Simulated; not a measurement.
# FeClSr2, PBE: a self-consistent calculation at fixed positions

Program: an electronic-structure code (development build), plane waves with its own PAW datasets. The cell is a known structure type with other elements put in, at an estimated volume. It was generated, and needn't be a real material.

## Input

Lengths are in Å, energies in eV and positions fractional. Keys for the starting density, mixing and convergence are left out.

```yaml
crystal:
  lattice:
    - [1.956772, 3.389222, 0.0]
    - [-1.956772, 3.389222, 0.0]
    - [0.0, -2.259482, 7.010584]
  atoms:
    - { symbol: Fe, position: [0.5, 0.5, 0.5] }
    - { symbol: Cl, position: [0.0, 0.0, 0.0] }
    - { symbol: Sr, position: [0.2308, 0.2308, 0.6924] }
    - { symbol: Sr, position: [0.7692, 0.7692, 0.3076] }
kpoints:
  mp_grid: { grid: [5, 5, 3], shift: [0.0, 0.0, 0.5] }
magnetization:
  spin_polarized: false
scf:
  occupations: { method: fermi_dirac }
  lower_state_search: "off"
hamiltonian:
  pseudopotentials: { kind: paw }
  xc: pbe
basis:
  ecutwfc: 420
```

## Result

- Free energy: -12647.7089 eV per cell, -3161.9272 eV per atom (its zero depends on the PAW datasets)
- Energy extrapolated to zero smearing: -12647.5819 eV per cell
- Valence electrons: 43
- k-points at the start of the run: 24
- Spin: not polarised

Electrons near each atom are the smooth valence density's integral over a sphere (radii in Å: Fe 1.40, Cl 1.28, Sr 1.40). The spheres may overlap, only waves up to 11 Å⁻¹ are summed, and the values aren't ionic charges.

| Atom | Electrons |
|---|---|
| Fe 1 | 15.88 |
| Cl 2 | 6.24 |
| Sr 3 | 8.34 |
| Sr 4 | 8.34 |

Long-wave Fourier components of the smooth valence density, as its integral over the cell times exp(-iG·r), in electrons:

| h k l | d, Å | Re | Im |
|---|---|---|---|
| 0 0 1 | 7.011 | -14.9 | 0.00 |
| 0 0 2 | 3.505 | 8.63 | 0.00 |
| 0 1 0 | 3.346 | -6.92 | 0.00 |
| 1 0 0 | 3.346 | -6.92 | 0.00 |
| 1 1 -1 | 3.346 | -6.92 | 0.00 |
| 0 1 -1 | 3.226 | 6.12 | 0.00 |
| 1 0 -1 | 3.226 | 6.12 | 0.00 |
| 1 1 0 | 3.226 | 6.12 | 0.00 |
| 0 1 1 | 2.849 | 22.2 | 0.00 |
| 1 0 1 | 2.849 | 22.2 | 0.00 |
| 1 1 -2 | 2.849 | 22.2 | 0.00 |
| 0 1 -2 | 2.639 | -3.37 | 0.00 |
| 1 0 -2 | 2.639 | -3.37 | 0.00 |
| 1 1 1 | 2.639 | -3.37 | 0.00 |

This state isn't known to be the ground state.
